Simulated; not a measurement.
# Co5O9, PBE: a self-consistent calculation at fixed positions

Program: an electronic-structure code (development build), plane waves with its own PAW datasets. The cell is a crystal's, with a point defect. It was generated, and needn't be a real material.

## Input

Lengths are in Å, energies in eV and positions fractional. Keys for the starting density, mixing and convergence are left out.

```yaml
crystal:
  lattice:
    - [-0.056329, 4.079088, 3.884112]
    - [4.053575, 0.069099, 3.758684]
    - [4.272892, 4.172977, -0.150219]
  atoms:
    - { symbol: Co, position: [0.133308, 0.121709, 0.112284] }
    - { symbol: Co, position: [0.878038, 0.864588, 0.892347] }
    - { symbol: Co, position: [0.50661, 0.504477, 0.504825] }
    - { symbol: Co, position: [0.003475, 0.486267, 0.501363] }
    - { symbol: O, position: [0.47451, 0.512909, 0.020374] }
    - { symbol: Co, position: [0.488534, 0.989424, 0.492719] }
    - { symbol: O, position: [0.262269, 0.274395, 0.259259] }
    - { symbol: O, position: [0.310071, 0.719635, 0.721399] }
    - { symbol: O, position: [0.247963, 0.259574, 0.714857] }
    - { symbol: O, position: [0.724611, 0.280913, 0.740489] }
    - { symbol: O, position: [0.701953, 0.246216, 0.272265] }
    - { symbol: O, position: [0.761665, 0.736805, 0.734972] }
    - { symbol: O, position: [0.238004, 0.719222, 0.283532] }
    - { symbol: O, position: [0.740407, 0.729317, 0.288331] }
kpoints:
  mp_grid: { grid: [4, 4, 4], shift: [0.5, 0.5, 0.0] }
magnetization:
  spin_polarized: false
scf:
  occupations: { method: gaussian, width: 0.0454 }
  lower_state_search: "off"
hamiltonian:
  pseudopotentials: { kind: paw }
  xc: pbe
basis:
  ecutwfc: 420
```

## Result

- Free energy: -30720.8648 eV per cell, -2194.3475 eV per atom (its zero depends on the PAW datasets)
- Energy extrapolated to zero smearing: -30720.8556 eV per cell
- Valence electrons: 139
- k-points at the start of the run: 32
- Spin: not polarised

Electrons near each atom are the smooth valence density's integral over a sphere (radii in Å: Co 1.39, O 0.95). The spheres may overlap, only waves up to 11 Å⁻¹ are summed, and the values aren't ionic charges.

| Atom | Electrons |
|---|---|
| Co 1 | 16.93 |
| Co 2 | 16.96 |
| Co 3 | 18.02 |
| Co 4 | 17.90 |
| O 5 | 5.26 |
| Co 6 | 17.96 |
| O 7 | 5.59 |
| O 8 | 5.67 |
| O 9 | 5.68 |
| O 10 | 5.62 |
| O 11 | 5.56 |
| O 12 | 5.53 |
| O 13 | 5.64 |
| O 14 | 5.74 |

Long-wave Fourier components of the smooth valence density, as its integral over the cell times exp(-iG·r), in electrons:

| h k l | d, Å | Re | Im |
|---|---|---|---|
| 0 0 1 | 4.856 | -22.8 | -0.94 |
| 1 0 0 | 4.716 | -3.58 | -2.16 |
| 1 1 1 | 4.620 | 4.47 | 4.73 |
| 0 1 0 | 4.524 | -4.62 | 1.31 |
| 0 1 1 | 4.181 | 11.9 | -1.87 |
| 1 0 1 | 4.089 | 11.0 | 1.05 |
| 1 1 0 | 3.890 | -10.2 | -1.24 |
| 1 1 2 | 2.982 | -33.3 | -6.12 |
| 1 0 -1 | 2.950 | 33.9 | -0.38 |
| 1 -1 0 | 2.868 | 17.1 | -0.04 |
| 0 1 -1 | 2.824 | 32.7 | 1.48 |
| 2 1 1 | 2.812 | -16.7 | -6.92 |
| 1 2 1 | 2.756 | -16.7 | -3.69 |
| 0 1 2 | 2.579 | -26.8 | 3.54 |

This state isn't known to be the ground state.
